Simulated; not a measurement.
# Si2Ni2Y, HSE06: a self-consistent calculation at fixed positions

Program: an electronic-structure code (development build), plane waves with its own PAW datasets. The cell is strained, with displaced atoms. It was generated, and needn't be a real material.

## Input

Lengths are in Å, energies in eV and positions fractional. Keys for the starting density, mixing and convergence are left out.

```yaml
crystal:
  lattice:
    - [0.063446, 4.07932, -0.068188]
    - [4.048582, 0.063446, 0.016622]
    - [2.035966, 2.153625, -4.915919]
  atoms:
    - { symbol: Si, position: [0.311207, 0.386675, 0.280595], spin: 0.0 }
    - { symbol: Si, position: [0.584044, 0.637793, 0.774362], spin: 0.0 }
    - { symbol: Ni, position: [0.72092, 0.214786, 0.501176], spin: 2.0 }
    - { symbol: Ni, position: [0.232239, 0.775872, 0.512604], spin: 2.0 }
    - { symbol: "Y", position: [0.952974, 0.971111, 0.05334], spin: 0.0 }
kpoints:
  mp_grid: { grid: [5, 5, 4], shift: [0, 0, 0] }
magnetization:
  spin_polarized: true
scf:
  occupations: { method: fermi_dirac }
hamiltonian:
  pseudopotentials: { kind: paw }
  xc: hse06
basis:
  ecutwfc: 420
```

## Result

- Free energy: -16802.8997 eV per cell, -3360.5799 eV per atom (its zero depends on the PAW datasets)
- Energy extrapolated to zero smearing: -16802.8831 eV per cell
- Valence electrons: 55
- k-points at the start of the run: 51
- Spin: collinear
- Total spin moment of the cell: about 1.5 μB

Electrons near each atom are the smooth valence density's integral over a sphere (radii in Å: Si 1.40, Ni 1.38, Y 1.40). The spheres may overlap, only waves up to 11 Å⁻¹ are summed, and the values aren't ionic charges. The spin moments are the program's own, from other spheres that don't overlap.

| Atom | Electrons | Spin moment, μB |
|---|---|---|
| Si 1 | 3.71 | 0.01 |
| Si 2 | 3.53 | 0.01 |
| Ni 3 | 17.93 | 0.72 |
| Ni 4 | 17.87 | 0.75 |
| Y 5 | 8.80 | 0.04 |

Long-wave Fourier components of the smooth valence density, as its integral over the cell times exp(-iG·r), in electrons:

| h k l | d, Å | Re | Im |
|---|---|---|---|
| 0 0 1 | 4.888 | -24.7 | -1.23 |
| 1 0 1 | 3.808 | 6.06 | -0.49 |
| 0 1 0 | 3.751 | 9.64 | 1.56 |
| 0 1 1 | 3.727 | -2.74 | -0.27 |
| 1 0 0 | 3.718 | 2.97 | 0.98 |
| 1 1 1 | 2.918 | -18.9 | -2.60 |
| 1 -1 0 | 2.828 | -19.7 | -1.78 |
| 1 0 2 | 2.588 | 2.15 | -1.74 |
| 0 1 -1 | 2.549 | 0.59 | 1.87 |
| 0 1 2 | 2.527 | 10.9 | -2.66 |
| 1 1 2 | 2.525 | 27.7 | 1.33 |
| 1 0 -1 | 2.504 | 3.98 | 2.80 |
| 1 1 0 | 2.486 | 27.1 | 6.04 |
| 1 -1 1 | 2.480 | 28.2 | 0.92 |

This state isn't known to be the ground state.
